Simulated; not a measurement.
# Ba2CaOsO6, r2SCAN with spin-orbit coupling: a self-consistent calculation at fixed positions

Program: an electronic-structure code (development build), plane waves with its own PAW datasets. The cell is strained, with displaced atoms. It was generated, and needn't be a real material.

## Input

Lengths are in Å, energies in eV and positions fractional. Keys for the starting density, mixing and convergence are left out.

```yaml
crystal:
  lattice:
    - [0.016534, 4.278592, 4.279521]
    - [4.285123, 0.004049, 4.292005]
    - [4.260013, 4.265966, 0.029159]
  atoms:
    - { symbol: Ba, position: [0.288303, 0.235051, 0.233885] }
    - { symbol: Ba, position: [0.740773, 0.759287, 0.731992] }
    - { symbol: Ca, position: [0.494171, 0.494457, 0.492063] }
    - { symbol: Os, position: [0.017464, 0.999938, 0.981135] }
    - { symbol: O, position: [0.790652, 0.227665, 0.241404] }
    - { symbol: O, position: [0.258517, 0.777071, 0.19414] }
    - { symbol: O, position: [0.217362, 0.794872, 0.75967] }
    - { symbol: O, position: [0.742777, 0.248846, 0.77167] }
    - { symbol: O, position: [0.20561, 0.239538, 0.772066] }
    - { symbol: O, position: [0.738729, 0.777953, 0.253477] }
kpoints:
  mp_grid: { grid: [4, 4, 4], shift: [0.0, 0.5, 0.0] }
magnetization:
  noncollinear: true
  spin_orbit: true
scf:
  occupations: { method: fermi_dirac }
hamiltonian:
  pseudopotentials: { kind: paw_fr }
  xc: r2scan
basis:
  ecutwfc: 500
```

## Result

- Free energy: -28516.0057 eV per cell, -2851.6006 eV per atom (its zero depends on the PAW datasets)
- Energy extrapolated to zero smearing: -28515.9031 eV per cell
- Valence electrons: 82
- k-points at the start of the run: 32
- Spin: spinor wavefunctions, with every site's spin moment under 0.01 μB

Electrons near each atom are the smooth valence density's integral over a sphere (radii in Å: Ba 1.40, Ca 1.40, Os 1.40, O 0.95). The spheres may overlap, only waves up to 11 Å⁻¹ are summed, and the values aren't ionic charges.

| Atom | Electrons |
|---|---|
| Ba 1 | 7.33 |
| Ba 2 | 7.32 |
| Ca 3 | 8.74 |
| Os 4 | 15.51 |
| O 5 | 5.66 |
| O 6 | 5.70 |
| O 7 | 5.75 |
| O 8 | 5.65 |
| O 9 | 5.76 |
| O 10 | 5.63 |

Long-wave Fourier components of the smooth valence density, as the integral over the cell of the density times exp(-iG·r), in electrons:

| h k l | d, Å | Re | Im |
|---|---|---|---|
| 1 1 1 | 4.948 | 9.15 | -0.68 |
| 0 1 0 | 4.942 | 10.3 | -0.62 |
| 1 0 0 | 4.923 | 5.81 | -1.08 |
| 0 0 1 | 4.903 | 8.43 | 1.13 |
| 1 1 0 | 4.271 | 18.3 | -3.11 |
| 1 0 1 | 4.270 | 18.3 | 0.14 |
| 0 1 1 | 4.264 | 18.4 | 0.17 |
| 1 2 1 | 3.033 | 13.1 | 2.44 |
| 2 1 1 | 3.026 | 12.3 | -3.55 |
| 1 -1 0 | 3.020 | 12.7 | -0.69 |
| 1 1 2 | 3.014 | 12.7 | 2.52 |
| 0 1 -1 | 3.014 | 12.8 | -0.94 |
| 1 0 -1 | 3.003 | 12.1 | -6.45 |
| 2 2 1 | 2.584 | -1.32 | -2.21 |

A later search on this cell and these settings reached a state 23 meV per atom lower, so the state above isn't the ground state.
